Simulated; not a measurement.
# GaMn3Ge, a composed functional: a self-consistent calculation at fixed positions

Program: an electronic-structure code (development build), plane waves with its own PAW datasets. The cell is a known structure type with other elements put in, at an estimated volume. It was generated, and needn't be a real material.

## Input

Lengths are in Å, energies in eV and positions fractional. Keys for the starting density, mixing and convergence are left out.

```yaml
crystal:
  lattice:
    - [4.062165, 0.0, 0.0]
    - [0.0, 4.062165, 0.0]
    - [0.0, 0.0, 4.062165]
  atoms:
    - { symbol: Ga, position: [0.0, 0.0, 0.0] }
    - { symbol: Mn, position: [0.0, 0.5, 0.5] }
    - { symbol: Mn, position: [0.5, 0.0, 0.5] }
    - { symbol: Mn, position: [0.5, 0.5, 0.0] }
    - { symbol: Ge, position: [0.5, 0.5, 0.5] }
kpoints:
  mp_grid: { grid: [5, 5, 5], shift: [0.5, 0.5, 0.5] }
magnetization:
  spin_polarized: false
scf:
  occupations: { method: fermi_dirac, width: 0.1231 }
  lower_state_search: "off"
hamiltonian:
  pseudopotentials: { kind: paw }
  xc: { exchange: r2scan, correlation: pbesol }
basis:
  ecutwfc: 500
```

## Result

- Free energy: -19818.8641 eV per cell, -3963.7728 eV per atom (its zero depends on the PAW datasets)
- Energy extrapolated to zero smearing: -19818.7022 eV per cell
- Valence electrons: 72
- k-points at the start of the run: 10
- Spin: not polarised

Electrons near each atom are the smooth valence density's integral over a sphere (radii in Å: Ga 1.40, Mn 1.40, Ge 1.40). The spheres may overlap, only waves up to 11 Å⁻¹ are summed, and the values aren't ionic charges.

| Atom | Electrons |
|---|---|
| Ga 1 | 11.91 |
| Mn 2 | 15.14 |
| Mn 3 | 15.14 |
| Mn 4 | 15.14 |
| Ge 5 | 15.75 |

Long-wave Fourier components of the smooth valence density, as its integral over the cell times exp(-iG·r), in electrons:

| h k l | d, Å | Re | Im |
|---|---|---|---|
| 0 0 1 | 4.062 | -13.0 | 0.00 |
| 0 1 0 | 4.062 | -13.0 | 0.00 |
| 1 0 0 | 4.062 | -13.0 | 0.00 |
| 0 1 1 | 2.872 | 8.22 | 0.00 |
| 0 1 -1 | 2.872 | 8.22 | 0.00 |
| 1 0 1 | 2.872 | 8.22 | 0.00 |
| 1 0 -1 | 2.872 | 8.22 | 0.00 |
| 1 1 0 | 2.872 | 8.22 | 0.00 |
| 1 -1 0 | 2.872 | 8.22 | 0.00 |
| 1 1 1 | 2.345 | 25.6 | 0.00 |
| 1 1 -1 | 2.345 | 25.6 | 0.00 |
| 1 -1 1 | 2.345 | 25.6 | 0.00 |
| 1 -1 -1 | 2.345 | 25.6 | 0.00 |
| 0 0 2 | 2.031 | 37.2 | 0.00 |

This state isn't known to be the ground state.
